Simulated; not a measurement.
# Ta2In2Co2, a composed functional: a self-consistent calculation at fixed positions

Program: an electronic-structure code (development build), plane waves with its own PAW datasets. The cell is a known structure type with other elements put in, at an estimated volume. It was generated, and needn't be a real material.

## Input

Lengths are in Å, energies in eV and positions fractional. Keys for the starting density, mixing and convergence are left out.

```yaml
crystal:
  lattice:
    - [4.984972, 0.0, 0.0]
    - [0.0, 4.803188, 0.0]
    - [0.0, 0.0, 8.407671]
  atoms:
    - { symbol: Ta, position: [0.0, 0.0, 0.5498] }
    - { symbol: Ta, position: [0.5, 0.5, 0.4502] }
    - { symbol: In, position: [0.0, 0.0, 0.0127] }
    - { symbol: In, position: [0.5, 0.5, 0.9873] }
    - { symbol: Co, position: [0.0, 0.5, 0.2725], spin: 3.0 }
    - { symbol: Co, position: [0.5, 0.0, 0.7275], spin: -3.0 }
kpoints:
  mp_grid: { grid: [4, 4, 2], shift: [0, 0, 0] }
magnetization:
  spin_polarized: true
scf:
  occupations: { method: fermi_dirac, width: 0.0132 }
hamiltonian:
  pseudopotentials: { kind: paw }
  xc:
    exchange: hjs_pbesol
    correlation: pbesol
    exx: { coeff: 0.26, omega: 0.295 }
basis:
  ecutwfc: 420
```

## Result

- Free energy: -40971.6521 eV per cell, -6828.6087 eV per atom (its zero depends on the PAW datasets)
- Energy extrapolated to zero smearing: -40971.6510 eV per cell
- Valence electrons: 86
- k-points at the start of the run: 18
- Spin: collinear
- Total spin moment of the cell: about 0.0 μB

Electrons near each atom are the smooth valence density's integral over a sphere (radii in Å: Ta 1.40, In 1.40, Co 1.39). The spheres may overlap, only waves up to 11 Å⁻¹ are summed, and the values aren't ionic charges. The spin moments are the program's own, from other spheres that don't overlap.

| Atom | Electrons | Spin moment, μB |
|---|---|---|
| Ta 1 | 10.59 | 1.45 |
| Ta 2 | 10.59 | -1.45 |
| In 3 | 11.23 | 0.02 |
| In 4 | 11.23 | -0.02 |
| Co 5 | 15.93 | 2.14 |
| Co 6 | 15.93 | -2.14 |

Long-wave Fourier components of the smooth valence density, as its integral over the cell times exp(-iG·r), in electrons:

| h k l | d, Å | Re | Im |
|---|---|---|---|
| 0 0 1 | 8.408 | -3.13 | 0.00 |
| 1 0 1 | 4.288 | 0.00 | -24.6 |
| 1 0 -1 | 4.288 | 0.00 | 24.6 |
| 0 0 2 | 4.204 | 5.50 | 0.00 |
| 0 1 1 | 4.171 | 0.00 | 32.1 |
| 0 1 -1 | 4.171 | 0.00 | -32.1 |
| 1 1 0 | 3.459 | 4.75 | 0.00 |
| 1 -1 0 | 3.459 | 4.75 | 0.00 |
| 1 0 2 | 3.214 | 0.00 | -3.24 |
| 1 0 -2 | 3.214 | 0.00 | 3.24 |
| 1 1 1 | 3.199 | 6.52 | 0.00 |
| 1 1 -1 | 3.199 | 6.52 | 0.00 |
| 1 -1 1 | 3.199 | 6.52 | 0.00 |
| 1 -1 -1 | 3.199 | 6.52 | 0.00 |

This state isn't known to be the ground state.
